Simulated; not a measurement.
# As2CaZn2, HSE06: a self-consistent calculation at fixed positions

Program: an electronic-structure code (development build), plane waves with its own PAW datasets. The cell is strained, with displaced atoms. It was generated, and needn't be a real material.

## Input

Lengths are in Å, energies in eV and positions fractional. Keys for the starting density, mixing and convergence are left out.

```yaml
crystal:
  lattice:
    - [3.885605, 0.038498, 0.035404]
    - [-1.909462, 3.643386, 0.043691]
    - [0.059631, 0.1194, 6.732636]
  atoms:
    - { symbol: As, position: [0.31841, 0.596584, 0.225019] }
    - { symbol: As, position: [0.656101, 0.376754, 0.720376] }
    - { symbol: Ca, position: [0.941835, 0.979552, 0.00235] }
    - { symbol: Zn, position: [0.350879, 0.691071, 0.634964] }
    - { symbol: Zn, position: [0.670653, 0.241709, 0.385083] }
kpoints:
  mp_grid: { grid: [3, 3, 2], shift: [0, 0, 0] }
magnetization:
  spin_polarized: false
scf:
  occupations: { method: fermi_dirac, width: 0.0122 }
hamiltonian:
  pseudopotentials: { kind: paw }
  xc: hse06
basis:
  ecutwfc: 420
```

## Result

The hybrid ran on the mesh above. Its free energy and density were then corrected to a 5×5×3 mesh, by adding the change that a PBE run showed between the two meshes.

- Free energy: -18172.7952 eV per cell, -3634.5590 eV per atom (its zero depends on the PAW datasets)
- Valence electrons: 64
- k-points at the start of the run: 10
- Spin: not polarised

Electrons near each atom are the smooth valence density's integral over a sphere (radii in Å: As 1.40, Ca 1.40, Zn 1.40). The spheres may overlap, only waves up to 11 Å⁻¹ are summed, and the values aren't ionic charges.

| Atom | Electrons |
|---|---|
| As 1 | 14.32 |
| As 2 | 14.50 |
| Ca 3 | 8.57 |
| Zn 4 | 11.56 |
| Zn 5 | 11.43 |

Long-wave Fourier components of the smooth valence density, as its integral over the cell times exp(-iG·r), in electrons:

| h k l | d, Å | Re | Im |
|---|---|---|---|
| 0 0 1 | 6.729 | -7.31 | 0.72 |
| 0 1 0 | 3.660 | -14.0 | -1.24 |
| 1 0 0 | 3.458 | -14.6 | 2.03 |
| 1 -1 0 | 3.405 | -10.9 | 5.16 |
| 0 0 2 | 3.365 | -14.3 | -7.52 |
| 0 1 1 | 3.263 | 9.16 | 2.66 |
| 0 1 -1 | 3.170 | 6.22 | 5.83 |
| 1 0 1 | 3.116 | 4.66 | -4.71 |
| 1 -1 -1 | 3.039 | 2.30 | 1.31 |
| 1 -1 1 | 3.038 | 26.3 | 4.27 |
| 1 0 -1 | 3.037 | 19.4 | 0.46 |
| 0 1 2 | 2.520 | 31.9 | 7.33 |
| 1 0 2 | 2.451 | 0.10 | 7.64 |
| 0 1 -2 | 2.436 | 3.79 | -7.66 |

This state isn't known to be the ground state.
